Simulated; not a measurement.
# NiMo2H2, LDA: a self-consistent calculation at fixed positions

Program: an electronic-structure code (development build), plane waves with its own PAW datasets. The cell is a known structure type with other elements put in, at an estimated volume. It was generated, and needn't be a real material.

## Input

Lengths are in Å, energies in eV and positions fractional. Keys for the starting density, mixing and convergence are left out.

```yaml
crystal:
  lattice:
    - [0.0, 0.0, 3.166721]
    - [3.520239, -2.2655, 1.583361]
    - [3.520239, 2.2655, -1.583361]
  atoms:
    - { symbol: Ni, position: [0.0, 0.0, 0.0] }
    - { symbol: Mo, position: [0.5, 0.7, 0.7] }
    - { symbol: Mo, position: [0.5, 0.3, 0.3] }
    - { symbol: H, position: [0.8, 0.7, 0.3] }
    - { symbol: H, position: [0.2, 0.3, 0.7] }
kpoints:
  mp_grid: { grid: [7, 5, 5], shift: [0.5, 0.5, 0.5] }
magnetization:
  spin_polarized: false
scf:
  occupations: { method: fermi_dirac, width: 0.0356 }
  lower_state_search: "off"
hamiltonian:
  pseudopotentials: { kind: paw }
  xc: lda
basis:
  ecutwfc: 420
```

## Result

- Free energy: -15488.9688 eV per cell, -3097.7938 eV per atom (its zero depends on the PAW datasets)
- Energy extrapolated to zero smearing: -15488.9646 eV per cell
- Valence electrons: 48
- k-points at the start of the run: 54
- Spin: not polarised

Electrons near each atom are the smooth valence density's integral over a sphere (radii in Å: Ni 1.38, Mo 1.40, H 0.66). The spheres may overlap, only waves up to 11 Å⁻¹ are summed, and the values aren't ionic charges.

| Atom | Electrons |
|---|---|
| Ni 1 | 18.01 |
| Mo 2 | 12.68 |
| Mo 3 | 12.68 |
| H 4 | 0.55 |
| H 5 | 0.55 |

Long-wave Fourier components of the smooth valence density, as its integral over the cell times exp(-iG·r), in electrons:

| h k l | d, Å | Re | Im |
|---|---|---|---|
| 0 0 1 | 3.810 | 8.71 | 0.00 |
| 0 1 0 | 3.810 | 8.71 | 0.00 |
| 0 1 1 | 3.520 | 1.48 | 0.00 |
| 1 0 -1 | 2.888 | 16.8 | 0.00 |
| 1 1 0 | 2.888 | 16.8 | 0.00 |
| 1 1 -1 | 2.596 | -0.05 | 0.00 |
| 1 0 0 | 2.596 | -0.05 | 0.00 |
| 0 1 -1 | 2.265 | 21.4 | 0.00 |
| 1 0 -2 | 2.089 | 18.5 | 0.00 |
| 1 1 1 | 2.089 | 18.6 | 0.00 |
| 1 2 0 | 2.089 | 18.5 | 0.00 |
| 1 -1 -1 | 2.089 | 18.6 | 0.00 |
| 0 1 2 | 2.084 | 18.0 | 0.00 |
| 0 2 1 | 2.084 | 18.0 | 0.00 |

This state isn't known to be the ground state.
